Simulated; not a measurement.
# Fe4Cr4P4, PBE: a self-consistent calculation at fixed positions

Program: an electronic-structure code (development build), plane waves with its own PAW datasets. The cell is strained, with displaced atoms. It was generated, and needn't be a real material.

## Input

Lengths are in Å, energies in eV and positions fractional. Keys for the starting density, mixing and convergence are left out.

```yaml
crystal:
  lattice:
    - [5.780022, -0.005013, 0.043443]
    - [-0.003067, 3.657319, -0.006971]
    - [0.049588, -0.013005, 6.562937]
  atoms:
    - { symbol: Fe, position: [0.133532, 0.254833, 0.567131] }
    - { symbol: Fe, position: [0.350737, 0.728081, 0.060868] }
    - { symbol: Fe, position: [0.639237, 0.265488, 0.941021] }
    - { symbol: Fe, position: [0.854992, 0.745331, 0.439845] }
    - { symbol: Cr, position: [0.02383, 0.243788, 0.179346] }
    - { symbol: Cr, position: [0.473598, 0.772591, 0.672585] }
    - { symbol: Cr, position: [0.537707, 0.248552, 0.328484] }
    - { symbol: Cr, position: [0.984328, 0.736135, 0.835418] }
    - { symbol: P, position: [0.759259, 0.247184, 0.630161] }
    - { symbol: P, position: [0.743336, 0.749475, 0.11716] }
    - { symbol: P, position: [0.256115, 0.221585, 0.868269] }
    - { symbol: P, position: [0.238518, 0.705684, 0.357393] }
kpoints:
  mp_grid: { grid: [3, 5, 3], shift: [0.0, 0.0, 0.0] }
magnetization:
  spin_polarized: false
scf:
  occupations: { method: fermi_dirac }
  lower_state_search: "off"
hamiltonian:
  pseudopotentials: { kind: paw }
  xc: pbe
basis:
  ecutwfc: 420
```

## Result

- Free energy: -34461.4144 eV per cell, -2871.7845 eV per atom (its zero depends on the PAW datasets)
- Energy extrapolated to zero smearing: -34461.1844 eV per cell
- Valence electrons: 140
- k-points at the start of the run: 23
- Spin: not polarised

Electrons near each atom are the smooth valence density's integral over a sphere (radii in Å: Fe 1.40, Cr 1.40, P 1.39). The spheres may overlap, only waves up to 11 Å⁻¹ are summed, and the values aren't ionic charges.

| Atom | Electrons |
|---|---|
| Fe 1 | 16.59 |
| Fe 2 | 16.67 |
| Fe 3 | 16.62 |
| Fe 4 | 16.52 |
| Cr 5 | 13.68 |
| Cr 6 | 13.60 |
| Cr 7 | 13.61 |
| Cr 8 | 13.73 |
| P 9 | 5.50 |
| P 10 | 5.44 |
| P 11 | 5.51 |
| P 12 | 5.50 |

Long-wave Fourier components of the smooth valence density, as its integral over the cell times exp(-iG·r), in electrons:

| h k l | d, Å | Re | Im |
|---|---|---|---|
| 0 0 1 | 6.562 | 0.71 | -0.03 |
| 1 0 0 | 5.779 | 1.23 | 0.34 |
| 1 0 1 | 4.370 | -9.29 | -1.90 |
| 1 0 -1 | 4.305 | -12.1 | -1.57 |
| 0 1 0 | 3.657 | -2.89 | -0.26 |
| 0 0 2 | 3.281 | 11.8 | 0.09 |
| 0 1 -1 | 3.200 | 8.18 | -0.08 |
| 0 1 1 | 3.189 | -12.9 | 1.92 |
| 1 -1 0 | 3.093 | -2.48 | 0.32 |
| 1 1 0 | 3.088 | 1.05 | 0.27 |
| 2 0 0 | 2.890 | 18.7 | -2.82 |
| 1 0 2 | 2.872 | -23.2 | 1.32 |
| 1 0 -2 | 2.835 | 22.7 | 1.49 |
| 1 -1 1 | 2.810 | -21.6 | -3.32 |

This state isn't known to be the ground state.
